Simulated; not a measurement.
# S2O8H4, r2SCAN: a self-consistent calculation at fixed positions

Program: an electronic-structure code (development build), plane waves with its own PAW datasets. The cell comes from a database entry, at a slightly scaled volume.

## Input

Lengths are in Å, energies in eV and positions fractional. Keys for the starting density, mixing and convergence are left out.

```yaml
crystal:
  lattice:
    - [0.0, 4.755573, 0.0]
    - [4.142392, -2.377787, 0.0]
    - [-0.979723, 2.377787, -8.074327]
  atoms:
    - { symbol: S, position: [0.0745, 0.75, 0.75] }
    - { symbol: S, position: [0.9255, 0.25, 0.25] }
    - { symbol: O, position: [0.75852, 0.50352, 0.82208] }
    - { symbol: O, position: [0.07708, 0.99648, 0.67792] }
    - { symbol: O, position: [0.24148, 0.49648, 0.17792] }
    - { symbol: O, position: [0.92292, 0.00352, 0.32208] }
    - { symbol: O, position: [0.2825, 0.9076, 0.8892] }
    - { symbol: O, position: [0.2641, 0.5924, 0.6108] }
    - { symbol: O, position: [0.7175, 0.0924, 0.1108] }
    - { symbol: O, position: [0.7359, 0.4076, 0.3892] }
    - { symbol: H, position: [0.478419, 0.114689, 0.863773] }
    - { symbol: H, position: [0.227503, 0.385311, 0.636227] }
    - { symbol: H, position: [0.521581, 0.885311, 0.136227] }
    - { symbol: H, position: [0.772497, 0.614689, 0.363773] }
kpoints:
  mp_grid: { grid: [5, 5, 3], shift: [0.0, 0.5, 0.5] }
magnetization:
  spin_polarized: false
scf:
  occupations: { method: fermi_dirac }
  lower_state_search: "off"
hamiltonian:
  pseudopotentials: { kind: paw }
  xc: r2scan
basis:
  ecutwfc: 500
```

## Result

- Free energy: -6419.9281 eV per cell, -458.5663 eV per atom (its zero depends on the PAW datasets)
- Energy extrapolated to zero smearing: -6419.9281 eV per cell
- Valence electrons: 64
- k-points at the start of the run: 38
- Spin: not polarised

Electrons near each atom are the smooth valence density's integral over a sphere (radii in Å: S 1.32, O 0.95, H 0.66). The spheres may overlap, only waves up to 11 Å⁻¹ are summed, and the values aren't ionic charges.

| Atom | Electrons |
|---|---|
| S 1 | 9.74 |
| S 2 | 9.74 |
| O 3 | 5.97 |
| O 4 | 5.97 |
| O 5 | 5.97 |
| O 6 | 5.97 |
| O 7 | 6.04 |
| O 8 | 6.04 |
| O 9 | 6.04 |
| O 10 | 6.04 |
| H 11 | 0.99 |
| H 12 | 0.99 |
| H 13 | 0.99 |
| H 14 | 0.99 |

Long-wave Fourier components of the smooth valence density, as its integral over the cell times exp(-iG·r), in electrons:

| h k l | d, Å | Re | Im |
|---|---|---|---|
| 1 0 0 | 4.048 | 11.6 | 0.00 |
| 1 -1 1 | 4.048 | 11.6 | 0.00 |
| 0 0 2 | 4.037 | -15.9 | 0.00 |
| 1 -1 0 | 3.933 | -6.31 | 0.00 |
| 1 0 1 | 3.933 | 6.31 | 0.00 |
| 0 1 -1 | 3.857 | 17.8 | 0.00 |
| 0 1 1 | 3.498 | -6.79 | 0.00 |
| 1 -1 2 | 3.370 | 15.7 | 0.00 |
| 1 0 -1 | 3.370 | -15.7 | 0.00 |
| 1 0 2 | 3.179 | -21.6 | 0.00 |
| 1 -1 -1 | 3.179 | -21.6 | 0.00 |
| 1 0 -2 | 2.619 | 2.12 | 0.00 |
| 1 -1 3 | 2.619 | 2.12 | 0.00 |
| 1 -1 -2 | 2.470 | -20.7 | 0.00 |

This state isn't known to be the ground state.
